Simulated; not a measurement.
# CsZn4As3, PBE: a self-consistent calculation at fixed positions

Program: an electronic-structure code (development build), plane waves with its own PAW datasets. The cell is a known structure type with other elements put in, then strained and with its atoms displaced. It was generated, and needn't be a real material.

## Input

Lengths are in Å, energies in eV and positions fractional. Keys for the starting density, mixing and convergence are left out.

```yaml
crystal:
  lattice:
    - [4.3292, 0.051433, -0.145883]
    - [0.051433, 4.082403, 0.0655]
    - [-0.362136, 0.162595, 10.419242]
  atoms:
    - { symbol: Cs, position: [0.97953, 0.99589, 0.501108] }
    - { symbol: Zn, position: [0.985723, 0.544052, 0.162439] }
    - { symbol: Zn, position: [0.511162, 0.975562, 0.142576] }
    - { symbol: Zn, position: [0.968631, 0.481029, 0.827845] }
    - { symbol: Zn, position: [0.513002, 0.004518, 0.834992] }
    - { symbol: As, position: [0.514426, 0.511851, 0.304351] }
    - { symbol: As, position: [0.466571, 0.506957, 0.713297] }
    - { symbol: As, position: [0.953389, 0.008918, 0.989155] }
kpoints:
  mp_grid: { grid: [4, 5, 2], shift: [0.5, 0.5, 0.0] }
magnetization:
  spin_polarized: false
scf:
  occupations: { method: fermi_dirac }
  lower_state_search: "off"
hamiltonian:
  pseudopotentials: { kind: paw }
  xc: pbe
basis:
  ecutwfc: 420
```

## Result

- Free energy: -33517.0681 eV per cell, -4189.6335 eV per atom (its zero depends on the PAW datasets)
- Energy extrapolated to zero smearing: -33517.0663 eV per cell
- Valence electrons: 102
- k-points at the start of the run: 20
- Spin: not polarised

Electrons near each atom are the smooth valence density's integral over a sphere (radii in Å: Cs 1.40, Zn 1.40, As 1.40). The spheres may overlap, only waves up to 11 Å⁻¹ are summed, and the values aren't ionic charges.

| Atom | Electrons |
|---|---|
| Cs 1 | 6.70 |
| Zn 2 | 11.16 |
| Zn 3 | 11.19 |
| Zn 4 | 11.30 |
| Zn 5 | 11.42 |
| As 6 | 14.05 |
| As 7 | 14.27 |
| As 8 | 14.21 |

Long-wave Fourier components of the smooth valence density, as its integral over the cell times exp(-iG·r), in electrons:

| h k l | d, Å | Re | Im |
|---|---|---|---|
| 0 0 1 | 10.397 | 22.8 | 2.73 |
| 0 0 2 | 5.199 | -20.8 | 2.41 |
| 1 0 0 | 4.320 | -7.68 | 7.04 |
| 1 0 -1 | 4.091 | 9.73 | 5.19 |
| 0 1 0 | 4.080 | -6.92 | 3.57 |
| 1 0 1 | 3.896 | 13.9 | 5.17 |
| 0 1 1 | 3.841 | 20.0 | 1.13 |
| 0 1 -1 | 3.756 | 10.1 | -0.29 |
| 0 0 3 | 3.466 | -11.7 | -5.70 |
| 1 0 -2 | 3.441 | 32.5 | 3.56 |
| 0 1 2 | 3.262 | 38.6 | -3.22 |
| 1 0 2 | 3.216 | 25.4 | 2.43 |
| 0 1 -2 | 3.159 | 29.2 | -1.17 |
| 1 1 0 | 3.006 | -0.28 | 2.04 |

This state isn't known to be the ground state.
